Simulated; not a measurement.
# Sb2Se4Sn, r2SCAN with spin-orbit coupling: a self-consistent calculation at fixed positions

Program: an electronic-structure code (development build), plane waves with its own PAW datasets. The cell is a known structure type with other elements put in, at an estimated volume. It was generated, and needn't be a real material.

## Input

Lengths are in Å, energies in eV and positions fractional. Keys for the starting density, mixing and convergence are left out.

```yaml
crystal:
  lattice:
    - [4.138702, 0.0, 0.0]
    - [-2.069351, 3.584222, 0.0]
    - [-2.069351, 1.194741, 13.347554]
  atoms:
    - { symbol: Sb, position: [0.432, 0.568, 0.296] }
    - { symbol: Sb, position: [0.568, 0.432, 0.704] }
    - { symbol: Se, position: [0.146, 0.854, 0.438] }
    - { symbol: Se, position: [0.854, 0.146, 0.562] }
    - { symbol: Sn, position: [0.0, 0.0, 0.0] }
    - { symbol: Se, position: [0.284, 0.716, 0.852] }
    - { symbol: Se, position: [0.716, 0.284, 0.148] }
kpoints:
  mp_grid: { grid: [5, 5, 2], shift: [0.0, 0.0, 0.5] }
magnetization:
  noncollinear: true
  spin_orbit: true
scf:
  occupations: { method: fermi_dirac, width: 0.0251 }
hamiltonian:
  pseudopotentials: { kind: paw_fr }
  xc: r2scan
basis:
  ecutwfc: 500
```

## Result

- Free energy: -40905.0875 eV per cell, -5843.5839 eV per atom (its zero depends on the PAW datasets)
- Energy extrapolated to zero smearing: -40905.0873 eV per cell
- Valence electrons: 108
- k-points at the start of the run: 15
- Spin: spinor wavefunctions, with every site's spin moment under 0.01 μB

Electrons near each atom are the smooth valence density's integral over a sphere (radii in Å: Sb 1.40, Se 1.40, Sn 1.40). The spheres may overlap, only waves up to 11 Å⁻¹ are summed, and the values aren't ionic charges.

| Atom | Electrons |
|---|---|
| Sb 1 | 12.78 |
| Sb 2 | 12.78 |
| Se 3 | 14.79 |
| Se 4 | 14.79 |
| Sn 5 | 11.97 |
| Se 6 | 14.88 |
| Se 7 | 14.88 |

Long-wave Fourier components of the smooth valence density, as the integral over the cell of the density times exp(-iG·r), in electrons:

| h k l | d, Å | Re | Im |
|---|---|---|---|
| 0 0 1 | 13.348 | -4.99 | 0.00 |
| 0 0 2 | 6.674 | 2.69 | 0.00 |
| 0 0 3 | 4.449 | -7.46 | 0.00 |
| 0 1 0 | 3.570 | 0.54 | 0.00 |
| 1 -1 -1 | 3.570 | 0.54 | 0.00 |
| 1 0 0 | 3.570 | 0.54 | 0.00 |
| 0 1 1 | 3.528 | -5.81 | 0.00 |
| 1 -1 0 | 3.528 | -5.81 | 0.00 |
| 1 0 -1 | 3.528 | -5.81 | 0.00 |
| 0 1 -1 | 3.374 | 1.42 | 0.00 |
| 1 0 1 | 3.374 | 1.42 | 0.00 |
| 1 -1 -2 | 3.374 | 1.42 | 0.00 |
| 0 0 4 | 3.337 | -2.95 | 0.00 |
| 0 1 2 | 3.272 | -4.32 | 0.00 |

This state isn't known to be the ground state.
